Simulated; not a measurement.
# Pb2Ho2, r2SCAN +U: a self-consistent calculation at fixed positions

Program: an electronic-structure code (development build), plane waves with its own PAW datasets. The cell is a known structure type with other elements put in, then strained and with its atoms displaced. It was generated, and needn't be a real material.

## Input

Lengths are in Å, energies in eV and positions fractional. Keys for the starting density, mixing and convergence are left out.

```yaml
crystal:
  lattice:
    - [5.001733, -0.006612, 0.116849]
    - [-0.006612, 5.180919, 0.000732]
    - [0.102096, 0.00064, 4.245874]
  atoms:
    - { symbol: Pb, position: [0.018383, 0.988016, 0.982732] }
    - { symbol: Pb, position: [0.549473, 0.527766, 0.930153] }
    - { symbol: Ho, position: [0.029908, 0.512268, 0.483396] }
    - { symbol: Ho, position: [0.517017, 0.013065, 0.515162] }
kpoints:
  mp_grid: { grid: [4, 4, 4], shift: [0.0, 0.5, 0.5] }
magnetization:
  spin_polarized: true
scf:
  occupations: { method: fermi_dirac }
hamiltonian:
  pseudopotentials: { kind: paw }
  xc: r2scan
  hubbard:
    projectors: all-electron-ortho-atomic
    sites: [{ species: Ho, l: f, u_eff: 6.38 }]
basis:
  ecutwfc: 500
```

## Result

- Free energy: -46507.1906 eV per cell, -11626.7976 eV per atom (its zero depends on the PAW datasets)
- Energy extrapolated to zero smearing: -46507.1526 eV per cell
- Valence electrons: 70
- k-points at the start of the run: 32
- Spin: collinear
- Total spin moment of the cell: about 9.2 μB

Electrons near each atom are the smooth valence density's integral over a sphere (radii in Å: Pb 1.40, Ho 1.40). The spheres may overlap, only waves up to 11 Å⁻¹ are summed, and the values aren't ionic charges. The spin moments are the program's own, from other spheres that don't overlap.

| Atom | Electrons | Spin moment, μB |
|---|---|---|
| Pb 1 | 12.19 | -0.02 |
| Pb 2 | 12.20 | -0.02 |
| Ho 3 | 18.75 | 4.30 |
| Ho 4 | 18.75 | 4.32 |

Long-wave Fourier components of the smooth valence density, as its integral over the cell times exp(-iG·r), in electrons:

| h k l | d, Å | Re | Im |
|---|---|---|---|
| 0 1 0 | 5.181 | 0.13 | 2.67 |
| 1 0 0 | 4.997 | 0.25 | 0.69 |
| 0 0 1 | 4.242 | -13.3 | 5.22 |
| 1 -1 0 | 3.602 | -12.1 | -0.90 |
| 1 1 0 | 3.592 | -12.2 | 2.18 |
| 1 0 1 | 3.312 | -0.17 | -2.79 |
| 0 1 1 | 3.283 | 0.36 | 2.20 |
| 0 1 -1 | 3.282 | 1.25 | 1.67 |
| 1 0 -1 | 3.161 | 2.50 | 7.43 |
| 1 -1 1 | 2.793 | 38.8 | -0.13 |
| 1 1 1 | 2.789 | 38.5 | -5.45 |
| 1 -1 -1 | 2.701 | 36.3 | -7.31 |
| 1 1 -1 | 2.696 | 34.3 | -11.8 |
| 0 2 0 | 2.591 | 35.7 | -4.99 |

This state isn't known to be the ground state. An open f shell has many self-consistent states, and a run often ends in a higher one.
